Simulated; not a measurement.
# Ni8B2Tl2, r2SCAN: a self-consistent calculation at fixed positions

Program: an electronic-structure code (development build), plane waves with its own PAW datasets. The cell is a known structure type with other elements put in, at an estimated volume. It was generated, and needn't be a real material.

## Input

Lengths are in Å, energies in eV and positions fractional. Keys for the starting density, mixing and convergence are left out.

```yaml
crystal:
  lattice:
    - [2.297836, 3.979967, 0.0]
    - [-2.297836, 3.979967, 0.0]
    - [0.0, 0.0, 7.093217]
  atoms:
    - { symbol: Ni, position: [0.3333, 0.3334, 0.0] }
    - { symbol: Ni, position: [0.6666, 0.6667, 0.0] }
    - { symbol: B, position: [0.3333, 0.3334, 0.5] }
    - { symbol: B, position: [0.6666, 0.6667, 0.5] }
    - { symbol: Tl, position: [0.0, 0.0, 0.0] }
    - { symbol: Ni, position: [0.5, 0.5, 0.29] }
    - { symbol: Ni, position: [0.5, 0.0, 0.29] }
    - { symbol: Ni, position: [0.0, 0.5, 0.29] }
    - { symbol: Ni, position: [0.0, 0.5, 0.71] }
    - { symbol: Ni, position: [0.5, 0.0, 0.71] }
    - { symbol: Ni, position: [0.5, 0.5, 0.71] }
    - { symbol: Tl, position: [0.0, 0.0, 0.5] }
kpoints:
  mp_grid: { grid: [5, 5, 3], shift: [0.0, 0.0, 0.0] }
magnetization:
  spin_polarized: false
scf:
  occupations: { method: tetrahedron }
  lower_state_search: "off"
hamiltonian:
  pseudopotentials: { kind: paw }
  xc: r2scan
basis:
  ecutwfc: 500
```

## Result

- Free energy: -69989.9885 eV per cell, -5832.4990 eV per atom (its zero depends on the PAW datasets)
- Valence electrons: 176
- k-points at the start of the run: 18
- Spin: not polarised

Electrons near each atom are the smooth valence density's integral over a sphere (radii in Å: Ni 1.38, B 1.15, Tl 1.40). The spheres may overlap, only waves up to 11 Å⁻¹ are summed, and the values aren't ionic charges.

| Atom | Electrons |
|---|---|
| Ni 1 | 18.00 |
| Ni 2 | 18.00 |
| B 3 | 3.30 |
| B 4 | 3.30 |
| Tl 5 | 11.54 |
| Ni 6 | 18.50 |
| Ni 7 | 18.50 |
| Ni 8 | 18.50 |
| Ni 9 | 18.50 |
| Ni 10 | 18.50 |
| Ni 11 | 18.50 |
| Tl 12 | 11.61 |

Long-wave Fourier components of the smooth valence density, as its integral over the cell times exp(-iG·r), in electrons:

| h k l | d, Å | Re | Im |
|---|---|---|---|
| 0 0 1 | 7.093 | 3.46 | 0.00 |
| 0 1 0 | 3.980 | -30.0 | 0.01 |
| 1 0 0 | 3.980 | -30.0 | -0.01 |
| 1 1 0 | 3.980 | -30.0 | 0.00 |
| 0 0 2 | 3.547 | -28.1 | 0.00 |
| 0 1 1 | 3.471 | -5.60 | 0.00 |
| 0 1 -1 | 3.471 | -5.60 | 0.00 |
| 1 0 1 | 3.471 | -5.60 | 0.00 |
| 1 0 -1 | 3.471 | -5.60 | 0.00 |
| 1 1 1 | 3.471 | -5.59 | 0.00 |
| 1 1 -1 | 3.471 | -5.59 | 0.00 |
| 0 1 2 | 2.648 | 20.4 | 0.00 |
| 0 1 -2 | 2.648 | 20.4 | 0.00 |
| 1 0 2 | 2.648 | 20.4 | 0.00 |

This state isn't known to be the ground state.
